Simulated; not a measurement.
# O2I2Se, PBE with spin-orbit coupling: a self-consistent calculation at fixed positions

Program: an electronic-structure code (development build), plane waves with its own PAW datasets. The cell is a known structure type with other elements put in, at an estimated volume. It was generated, and needn't be a real material.

## Input

Lengths are in Å, energies in eV and positions fractional. Keys for the starting density, mixing and convergence are left out.

```yaml
crystal:
  lattice:
    - [4.294203, 0.0, 0.0]
    - [-2.147102, 3.71889, 0.0]
    - [0.0, 0.0, 7.631883]
  atoms:
    - { symbol: O, position: [0.3333, 0.6667, 0.62] }
    - { symbol: O, position: [0.6667, 0.3333, 0.38] }
    - { symbol: I, position: [0.3333, 0.6667, 0.29] }
    - { symbol: I, position: [0.6667, 0.3333, 0.71] }
    - { symbol: Se, position: [0.0, 0.0, 0.0] }
kpoints:
  mp_grid: { grid: [5, 5, 3], shift: [0.0, 0.0, 0.0] }
magnetization:
  noncollinear: true
  spin_orbit: true
scf:
  occupations: { method: fermi_dirac, width: 0.0218 }
hamiltonian:
  pseudopotentials: { kind: paw_fr }
  xc: pbe
basis:
  ecutwfc: 420
```

## Result

- Free energy: -21627.6787 eV per cell, -4325.5357 eV per atom (its zero depends on the PAW datasets)
- Energy extrapolated to zero smearing: -21627.6755 eV per cell
- Valence electrons: 62
- k-points at the start of the run: 24
- Spin: spinor wavefunctions, with every site's spin moment under 0.01 μB

Electrons near each atom are the smooth valence density's integral over a sphere (radii in Å: O 0.95, I 1.40, Se 1.40). The spheres may overlap, only waves up to 11 Å⁻¹ are summed, and the values aren't ionic charges.

| Atom | Electrons |
|---|---|
| O 1 | 5.35 |
| O 2 | 5.35 |
| I 3 | 14.69 |
| I 4 | 14.69 |
| Se 5 | 14.59 |

Long-wave Fourier components of the smooth valence density, as its integral over the cell times exp(-iG·r), in electrons:

| h k l | d, Å | Re | Im |
|---|---|---|---|
| 0 0 1 | 7.632 | -1.09 | 0.00 |
| 0 0 2 | 3.816 | -7.85 | 0.00 |
| 0 1 0 | 3.719 | -4.42 | 0.00 |
| 1 0 0 | 3.719 | -4.42 | 0.00 |
| 1 -1 0 | 3.719 | -4.43 | 0.00 |
| 0 1 1 | 3.343 | 30.2 | 0.00 |
| 0 1 -1 | 3.343 | 4.99 | 0.00 |
| 1 0 1 | 3.343 | 4.99 | 0.00 |
| 1 0 -1 | 3.343 | 30.2 | 0.00 |
| 1 -1 1 | 3.343 | 30.2 | 0.00 |
| 1 -1 -1 | 3.343 | 5.00 | 0.00 |
| 0 1 2 | 2.663 | 17.0 | 0.00 |
| 0 1 -2 | 2.663 | 18.1 | 0.00 |
| 1 0 2 | 2.663 | 18.1 | 0.00 |

This state isn't known to be the ground state.
